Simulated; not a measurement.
# B2Os3Lu, a composed functional: a self-consistent calculation at fixed positions

Program: an electronic-structure code (development build), plane waves with its own PAW datasets. The cell matches entry 1510750 of the Crystallography Open Database, at 0.977 times its volume per atom.

## Input

Lengths are in Å, energies in eV and positions fractional. Keys for the starting density, mixing and convergence are left out.

```yaml
crystal:
  lattice:
    - [5.412713, 0.0, 0.0]
    - [-2.706356, 4.687548, 0.0]
    - [0.0, 0.0, 3.040248]
  atoms:
    - { symbol: B, position: [0.3333, 0.6667, 0.0] }
    - { symbol: B, position: [0.6666, 0.3333, 0.0] }
    - { symbol: Os, position: [0.5, 0.0, 0.5] }
    - { symbol: Os, position: [0.5, 0.5, 0.5] }
    - { symbol: Os, position: [0.0, 0.5, 0.5] }
    - { symbol: Lu, position: [0.0, 0.0, 0.0] }
kpoints:
  mp_grid: { grid: [2, 2, 4], shift: [0, 0, 0] }
magnetization:
  spin_polarized: false
scf:
  occupations: { method: fermi_dirac }
hamiltonian:
  pseudopotentials: { kind: paw }
  xc: { preset: r2scan0, exx: 0.377 }
basis:
  ecutwfc: 500
```

## Result

The hybrid ran on the mesh above. Its free energy and density were then corrected to a 4×4×6 mesh, by adding the change that an r2SCAN run showed between the two meshes.

- Free energy: -49227.1460 eV per cell, -8204.5243 eV per atom (its zero depends on the PAW datasets)
- Valence electrons: 79
- k-points at the start of the run: 9
- Spin: not polarised

Electrons near each atom are the smooth valence density's integral over a sphere (radii in Å: B 1.15, Os 1.40, Lu 1.40). The spheres may overlap, only waves up to 11 Å⁻¹ are summed, and the values aren't ionic charges.

| Atom | Electrons |
|---|---|
| B 1 | 3.38 |
| B 2 | 3.38 |
| Os 3 | 15.39 |
| Os 4 | 15.38 |
| Os 5 | 15.38 |
| Lu 6 | 22.89 |

Long-wave Fourier components of the smooth valence density, as its integral over the cell times exp(-iG·r), in electrons:

| h k l | d, Å | Re | Im |
|---|---|---|---|
| 0 1 0 | 4.688 | 6.22 | 0.00 |
| 1 -1 0 | 4.688 | 6.19 | 0.00 |
| 1 0 0 | 4.688 | 6.19 | 0.00 |
| 0 0 1 | 3.040 | -7.51 | 0.00 |
| 1 1 0 | 2.706 | 10.0 | 0.00 |
| 1 -2 0 | 2.706 | 10.0 | 0.00 |
| 2 -1 0 | 2.706 | 9.97 | 0.00 |
| 0 1 1 | 2.551 | 21.9 | 0.00 |
| 0 1 -1 | 2.551 | 21.9 | 0.00 |
| 1 0 1 | 2.551 | 21.9 | 0.00 |
| 1 0 -1 | 2.551 | 21.9 | 0.00 |
| 1 -1 1 | 2.551 | 21.9 | 0.00 |
| 1 -1 -1 | 2.551 | 21.9 | 0.00 |
| 0 2 0 | 2.344 | 33.5 | 0.00 |

This state isn't known to be the ground state.
